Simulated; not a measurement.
# Au2Fe4O8, a composed functional: a self-consistent calculation at fixed positions

Program: an electronic-structure code (development build), plane waves with its own PAW datasets. The cell is a known structure type with other elements put in, at an estimated volume. It was generated, and needn't be a real material.

## Input

Lengths are in Å, energies in eV and positions fractional. Keys for the starting density, mixing and convergence are left out.

```yaml
crystal:
  lattice:
    - [0.0, 4.29517555, 4.29517555]
    - [4.29517555, 0.0, 4.29517555]
    - [4.29517555, 4.29517555, 0.0]
  atoms:
    - { symbol: Au, position: [0.0, 0.0, 0.0] }
    - { symbol: Au, position: [0.25, 0.25, 0.25] }
    - { symbol: Fe, position: [0.625, 0.625, 0.625] }
    - { symbol: Fe, position: [0.125, 0.625, 0.625] }
    - { symbol: Fe, position: [0.625, 0.625, 0.125] }
    - { symbol: Fe, position: [0.625, 0.125, 0.625] }
    - { symbol: O, position: [0.38, 0.38, 0.38] }
    - { symbol: O, position: [0.39, 0.87, 0.87] }
    - { symbol: O, position: [0.38, 0.38, 0.86] }
    - { symbol: O, position: [0.87, 0.39, 0.87] }
    - { symbol: O, position: [0.86, 0.38, 0.38] }
    - { symbol: O, position: [0.87, 0.87, 0.87] }
    - { symbol: O, position: [0.38, 0.86, 0.38] }
    - { symbol: O, position: [0.87, 0.87, 0.39] }
kpoints:
  mp_grid: { grid: [4, 4, 4], shift: [0.0, 0.0, 0.0] }
magnetization:
  spin_polarized: false
scf:
  occupations: { method: fermi_dirac }
  lower_state_search: "off"
hamiltonian:
  pseudopotentials: { kind: paw }
  xc:
    exchange: { pbe: { weight: 1.0, kappa: 0.524, mu: 0.2526 } }
    correlation: pbesol
total_charge: 2
basis:
  ecutwfc: 420
```

## Result

- Free energy: -48923.5149 eV per cell, -3494.5368 eV per atom (its zero depends on the PAW datasets)
- Energy extrapolated to zero smearing: -48923.0973 eV per cell
- Valence electrons: 148
- k-points at the start of the run: 8
- Spin: not polarised

Electrons near each atom are the smooth valence density's integral over a sphere (radii in Å: Au 1.40, Fe 1.40, O 0.95). The spheres may overlap, only waves up to 11 Å⁻¹ are summed, and the values aren't ionic charges.

| Atom | Electrons |
|---|---|
| Au 1 | 18.33 |
| Au 2 | 18.33 |
| Fe 3 | 15.49 |
| Fe 4 | 15.49 |
| Fe 5 | 15.49 |
| Fe 6 | 15.49 |
| O 7 | 5.58 |
| O 8 | 5.58 |
| O 9 | 5.58 |
| O 10 | 5.58 |
| O 11 | 5.58 |
| O 12 | 5.58 |
| O 13 | 5.58 |
| O 14 | 5.58 |

Long-wave Fourier components of the smooth valence density, as its integral over the cell times exp(-iG·r), in electrons:

| h k l | d, Å | Re | Im |
|---|---|---|---|
| 0 0 1 | 4.960 | -5.41 | 5.41 |
| 0 1 0 | 4.960 | -5.41 | 5.41 |
| 1 0 0 | 4.960 | -5.41 | 5.41 |
| 1 1 1 | 4.960 | -5.41 | -5.41 |
| 0 1 -1 | 3.037 | 23.4 | 0.00 |
| 1 0 -1 | 3.037 | 23.4 | 0.00 |
| 1 1 2 | 3.037 | 23.4 | 0.00 |
| 1 2 1 | 3.037 | 23.4 | 0.00 |
| 1 -1 0 | 3.037 | 23.4 | 0.00 |
| 2 1 1 | 3.037 | 23.4 | 0.00 |
| 0 1 2 | 2.590 | 24.3 | 24.3 |
| 0 2 1 | 2.590 | 24.3 | 24.3 |
| 1 0 2 | 2.590 | 24.3 | 24.3 |
| 1 1 -1 | 2.590 | 24.3 | -24.3 |

This state isn't known to be the ground state.
